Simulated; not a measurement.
# N8C4Pb4, PBE: a self-consistent calculation at fixed positions

Program: an electronic-structure code (development build), plane waves with its own PAW datasets. The cell is strained, with displaced atoms. It was generated, and needn't be a real material.

## Input

Lengths are in Å, energies in eV and positions fractional. Keys for the starting density, mixing and convergence are left out.

```yaml
crystal:
  lattice:
    - [5.707713, 0.001212, -0.001215]
    - [0.002561, 12.048867, 0.001684]
    - [-0.000846, 0.000555, 3.975156]
  atoms:
    - { symbol: "N", position: [0.426659, 0.143355, 0.46888] }
    - { symbol: "N", position: [0.572949, 0.858335, 0.979709] }
    - { symbol: "N", position: [0.066269, 0.643647, 0.980196] }
    - { symbol: "N", position: [0.925581, 0.356774, 0.473868] }
    - { symbol: C, position: [0.61619, 0.103394, 0.454504] }
    - { symbol: C, position: [0.37741, 0.898071, 0.963426] }
    - { symbol: C, position: [0.883144, 0.601886, 0.958183] }
    - { symbol: C, position: [0.119916, 0.394474, 0.467877] }
    - { symbol: Pb, position: [0.114524, 0.136959, 0.99451] }
    - { symbol: Pb, position: [0.893826, 0.86414, 0.506074] }
    - { symbol: Pb, position: [0.393684, 0.633366, 0.501743] }
    - { symbol: Pb, position: [0.609261, 0.360623, 0.992439] }
    - { symbol: "N", position: [0.830333, 0.058581, 0.449729] }
    - { symbol: "N", position: [0.170354, 0.941192, 0.949778] }
    - { symbol: "N", position: [0.675646, 0.559525, 0.947113] }
    - { symbol: "N", position: [0.322891, 0.442969, 0.451649] }
kpoints:
  mp_grid: { grid: [3, 2, 5], shift: [0.5, 0.5, 0.0] }
magnetization:
  spin_polarized: false
scf:
  occupations: { method: fermi_dirac }
  lower_state_search: "off"
hamiltonian:
  pseudopotentials: { kind: paw }
  xc: pbe
basis:
  ecutwfc: 420
```

## Result

- Free energy: -51698.5818 eV per cell, -3231.1614 eV per atom (its zero depends on the PAW datasets)
- Energy extrapolated to zero smearing: -51698.5817 eV per cell
- Valence electrons: 112
- k-points at the start of the run: 15
- Spin: not polarised

Electrons near each atom are the smooth valence density's integral over a sphere (radii in Å: N 1.02, C 1.06, Pb 1.40). The spheres may overlap, only waves up to 11 Å⁻¹ are summed, and the values aren't ionic charges.

| Atom | Electrons |
|---|---|
| N 1 | 5.33 |
| N 2 | 5.26 |
| N 3 | 5.38 |
| N 4 | 5.30 |
| C 5 | 5.06 |
| C 6 | 5.08 |
| C 7 | 5.28 |
| C 8 | 5.11 |
| Pb 9 | 11.81 |
| Pb 10 | 11.81 |
| Pb 11 | 11.82 |
| Pb 12 | 11.79 |
| N 13 | 5.08 |
| N 14 | 5.18 |
| N 15 | 5.17 |
| N 16 | 5.16 |

Long-wave Fourier components of the smooth valence density, as its integral over the cell times exp(-iG·r), in electrons:

| h k l | d, Å | Re | Im |
|---|---|---|---|
| 0 1 0 | 12.049 | 0.06 | -0.41 |
| 0 2 0 | 6.024 | 6.60 | -0.16 |
| 1 0 0 | 5.708 | 0.20 | -0.24 |
| 1 1 0 | 5.159 | 12.0 | 0.13 |
| 1 -1 0 | 5.157 | 12.7 | -0.76 |
| 1 2 0 | 4.144 | -13.9 | 0.16 |
| 1 -2 0 | 4.143 | 14.1 | -0.90 |
| 0 3 0 | 4.016 | 0.08 | 1.36 |
| 0 0 1 | 3.975 | 0.05 | 0.91 |
| 0 1 1 | 3.775 | -4.60 | -3.59 |
| 0 1 -1 | 3.775 | 5.31 | -2.96 |
| 0 2 1 | 3.318 | -1.16 | -0.04 |
| 0 2 -1 | 3.317 | -0.08 | -0.08 |
| 1 3 0 | 3.285 | -3.88 | 0.49 |

This state isn't known to be the ground state.
